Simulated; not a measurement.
# Sc6RhBr2, PBE: a self-consistent calculation at fixed positions

Program: an electronic-structure code (development build), plane waves with its own PAW datasets. The cell is a known structure type with other elements put in, then strained and with its atoms displaced. It was generated, and needn't be a real material.

## Input

Lengths are in Å, energies in eV and positions fractional. Keys for the starting density, mixing and convergence are left out.

```yaml
crystal:
  lattice:
    - [4.067878, 6.748007, -0.075461]
    - [-3.733685, 6.55506, -0.042679]
    - [-0.016301, -0.033917, 3.772251]
  atoms:
    - { symbol: Sc, position: [0.21731, 0.763072, 0.023029] }
    - { symbol: Sc, position: [0.771031, 0.999678, 0.039307] }
    - { symbol: Sc, position: [0.983719, 0.274048, 0.037684] }
    - { symbol: Sc, position: [0.591931, 0.443084, 0.51956] }
    - { symbol: Sc, position: [0.392574, 0.001728, 0.567029] }
    - { symbol: Sc, position: [0.051314, 0.57327, 0.570317] }
    - { symbol: Rh, position: [0.009677, 0.988482, 0.527411] }
    - { symbol: Br, position: [0.286927, 0.365508, 0.080408] }
    - { symbol: Br, position: [0.641953, 0.679776, 0.993286] }
kpoints:
  mp_grid: { grid: [3, 3, 5], shift: [0.0, 0.0, 0.5] }
magnetization:
  spin_polarized: false
scf:
  occupations: { method: fermi_dirac }
  lower_state_search: "off"
hamiltonian:
  pseudopotentials: { kind: paw }
  xc: pbe
basis:
  ecutwfc: 420
```

## Result

- Free energy: -24787.8908 eV per cell, -2754.2101 eV per atom (its zero depends on the PAW datasets)
- Energy extrapolated to zero smearing: -24787.7205 eV per cell
- Valence electrons: 97
- k-points at the start of the run: 23
- Spin: not polarised

Electrons near each atom are the smooth valence density's integral over a sphere (radii in Å: Sc 1.40, Rh 1.40, Br 1.40). The spheres may overlap, only waves up to 11 Å⁻¹ are summed, and the values aren't ionic charges.

| Atom | Electrons |
|---|---|
| Sc 1 | 9.81 |
| Sc 2 | 9.56 |
| Sc 3 | 9.58 |
| Sc 4 | 9.49 |
| Sc 5 | 9.44 |
| Sc 6 | 9.69 |
| Rh 7 | 16.41 |
| Br 8 | 6.27 |
| Br 9 | 6.19 |

Long-wave Fourier components of the smooth valence density, as its integral over the cell times exp(-iG·r), in electrons:

| h k l | d, Å | Re | Im |
|---|---|---|---|
| 1 0 0 | 6.874 | 17.1 | -4.82 |
| 1 1 0 | 6.645 | 15.0 | -0.43 |
| 0 1 0 | 6.582 | 10.1 | 2.91 |
| 2 1 0 | 3.936 | 8.94 | 8.78 |
| 1 -1 0 | 3.897 | 2.79 | 1.89 |
| 0 0 1 | 3.772 | -4.29 | 3.00 |
| 1 2 0 | 3.772 | 2.55 | 4.36 |
| 2 0 0 | 3.437 | 11.5 | -6.79 |
| 1 0 -1 | 3.329 | -2.13 | 3.12 |
| 2 2 0 | 3.322 | 9.41 | 0.75 |
| 1 1 -1 | 3.305 | -5.97 | 2.70 |
| 0 2 0 | 3.291 | 18.6 | 4.49 |
| 1 0 1 | 3.284 | 0.92 | 3.30 |
| 0 1 -1 | 3.275 | 0.19 | -0.97 |

This state isn't known to be the ground state.
